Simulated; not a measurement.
# Te2ZnSb, a composed functional: a self-consistent calculation at fixed positions

Program: an electronic-structure code (development build), plane waves with its own PAW datasets. The cell is a known structure type with other elements put in, at an estimated volume. It was generated, and needn't be a real material.

## Input

Lengths are in Å, energies in eV and positions fractional. Keys for the starting density, mixing and convergence are left out.

```yaml
crystal:
  lattice:
    - [4.182734, 0.0, 0.0]
    - [-2.091367, 3.622358, 0.0]
    - [-2.091367, 1.207453, 6.830489]
  atoms:
    - { symbol: Te, position: [0.24998, 0.75002, 0.74994] }
    - { symbol: Te, position: [0.75002, 0.24998, 0.25006] }
    - { symbol: Zn, position: [0.5, 0.5, 0.5] }
    - { symbol: Sb, position: [0.0, 0.0, 0.0] }
kpoints:
  mp_grid: { grid: [3, 3, 2], shift: [0, 0, 0] }
magnetization:
  spin_polarized: false
scf:
  occupations: { method: fermi_dirac, width: 0.1269 }
hamiltonian:
  pseudopotentials: { kind: paw }
  xc:
    exchange: pbe
    correlation: pbe
    exx: [{ coeff: 0.184, omega: 1.118 }, { coeff: 0.039 }]
basis:
  ecutwfc: 420
```

## Result

The hybrid ran on the mesh above. Its free energy and density were then corrected to a 5×5×3 mesh, by adding the change that a PBE run showed between the two meshes.

- Free energy: -23771.4574 eV per cell, -5942.8644 eV per atom (its zero depends on the PAW datasets)
- Valence electrons: 59
- k-points at the start of the run: 8
- Spin: not polarised

Electrons near each atom are the smooth valence density's integral over a sphere (radii in Å: Te 1.40, Zn 1.40, Sb 1.40). The spheres may overlap, only waves up to 11 Å⁻¹ are summed, and the values aren't ionic charges.

| Atom | Electrons |
|---|---|
| Te 1 | 14.10 |
| Te 2 | 14.10 |
| Zn 3 | 11.07 |
| Sb 4 | 13.09 |

Long-wave Fourier components of the smooth valence density, as its integral over the cell times exp(-iG·r), in electrons:

| h k l | d, Å | Re | Im |
|---|---|---|---|
| 0 0 1 | 6.830 | 2.16 | 0.00 |
| 0 1 0 | 3.567 | 0.86 | 0.00 |
| 1 -1 -1 | 3.567 | 0.86 | 0.00 |
| 1 0 0 | 3.567 | 0.86 | 0.00 |
| 0 0 2 | 3.415 | -2.09 | 0.00 |
| 0 1 1 | 3.415 | -2.08 | 0.00 |
| 1 0 -1 | 3.415 | -2.08 | 0.00 |
| 1 -1 0 | 3.415 | -2.10 | 0.00 |
| 0 1 -1 | 2.958 | 35.6 | 0.00 |
| 1 0 1 | 2.958 | 35.6 | 0.00 |
| 1 -1 -2 | 2.958 | 35.6 | 0.00 |
| 0 1 2 | 2.714 | 0.15 | 0.00 |
| 1 0 -2 | 2.714 | 0.15 | 0.00 |
| 1 -1 1 | 2.714 | 0.15 | 0.00 |

This state isn't known to be the ground state.
